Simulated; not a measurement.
# F8Co2Mn2, r2SCAN: a self-consistent calculation at fixed positions

Program: an electronic-structure code (development build), plane waves with its own PAW datasets. The cell is a known structure type with other elements put in, at an estimated volume. It was generated, and needn't be a real material.

## Input

Lengths are in Å, energies in eV and positions fractional. Keys for the starting density, mixing and convergence are left out.

```yaml
crystal:
  lattice:
    - [-5.312571, 0.0, 0.0]
    - [0.0, 0.0, 3.822175]
    - [0.0, 6.639919, 1.911087]
  atoms:
    - { symbol: F, position: [0.6793, 0.5282, 0.9436] }
    - { symbol: F, position: [0.1793, 0.4718, 0.0564] }
    - { symbol: Co, position: [0.0, 0.58726, 0.82548] }
    - { symbol: Co, position: [0.5, 0.41274, 0.17452] }
    - { symbol: F, position: [0.9888, 0.0794, 0.8412] }
    - { symbol: F, position: [0.4888, 0.9206, 0.1588] }
    - { symbol: F, position: [0.2729, 0.6664, 0.6672] }
    - { symbol: F, position: [0.7729, 0.3336, 0.3328] }
    - { symbol: F, position: [0.8019, 0.6982, 0.6036] }
    - { symbol: F, position: [0.3019, 0.3018, 0.3964] }
    - { symbol: Mn, position: [0.5395, 0.14784, 0.70432] }
    - { symbol: Mn, position: [0.0395, 0.85216, 0.29568] }
kpoints:
  mp_grid: { grid: [4, 5, 3], shift: [0.0, 0.0, 0.0] }
magnetization:
  spin_polarized: false
scf:
  occupations: { method: fermi_dirac }
  lower_state_search: "off"
hamiltonian:
  pseudopotentials: { kind: paw }
  xc: r2scan
total_charge: -2
basis:
  ecutwfc: 500
```

## Result

- Free energy: -24521.7515 eV per cell, -2043.4793 eV per atom (its zero depends on the PAW datasets)
- Energy extrapolated to zero smearing: -24521.6455 eV per cell
- Valence electrons: 122
- k-points at the start of the run: 24
- Spin: not polarised

Electrons near each atom are the smooth valence density's integral over a sphere (radii in Å: F 0.96, Co 1.39, Mn 1.40). The spheres may overlap, only waves up to 11 Å⁻¹ are summed, and the values aren't ionic charges.

| Atom | Electrons |
|---|---|
| F 1 | 6.87 |
| F 2 | 6.87 |
| Co 3 | 18.45 |
| Co 4 | 18.45 |
| F 5 | 6.81 |
| F 6 | 6.81 |
| F 7 | 6.80 |
| F 8 | 6.80 |
| F 9 | 6.80 |
| F 10 | 6.80 |
| Mn 11 | 13.97 |
| Mn 12 | 13.97 |

Long-wave Fourier components of the smooth valence density, as its integral over the cell times exp(-iG·r), in electrons:

| h k l | d, Å | Re | Im |
|---|---|---|---|
| 0 0 1 | 6.640 | 9.11 | 0.00 |
| 1 0 1 | 4.148 | -6.72 | 12.2 |
| 1 0 -1 | 4.148 | 6.72 | -12.2 |
| 0 1 0 | 3.673 | -20.4 | 0.00 |
| 0 1 1 | 3.673 | -20.4 | 0.00 |
| 0 0 2 | 3.320 | -32.6 | 0.00 |
| 1 1 0 | 3.021 | 2.34 | 25.4 |
| 1 1 1 | 3.021 | -2.34 | -25.4 |
| 1 -1 0 | 3.021 | -2.34 | -25.4 |
| 1 -1 -1 | 3.021 | 2.34 | 25.4 |
| 0 1 2 | 2.893 | -6.29 | 0.00 |
| 0 1 -1 | 2.893 | -6.29 | 0.00 |
| 1 0 2 | 2.815 | -3.51 | 35.2 |
| 1 0 -2 | 2.815 | 3.51 | -35.2 |

This state isn't known to be the ground state.
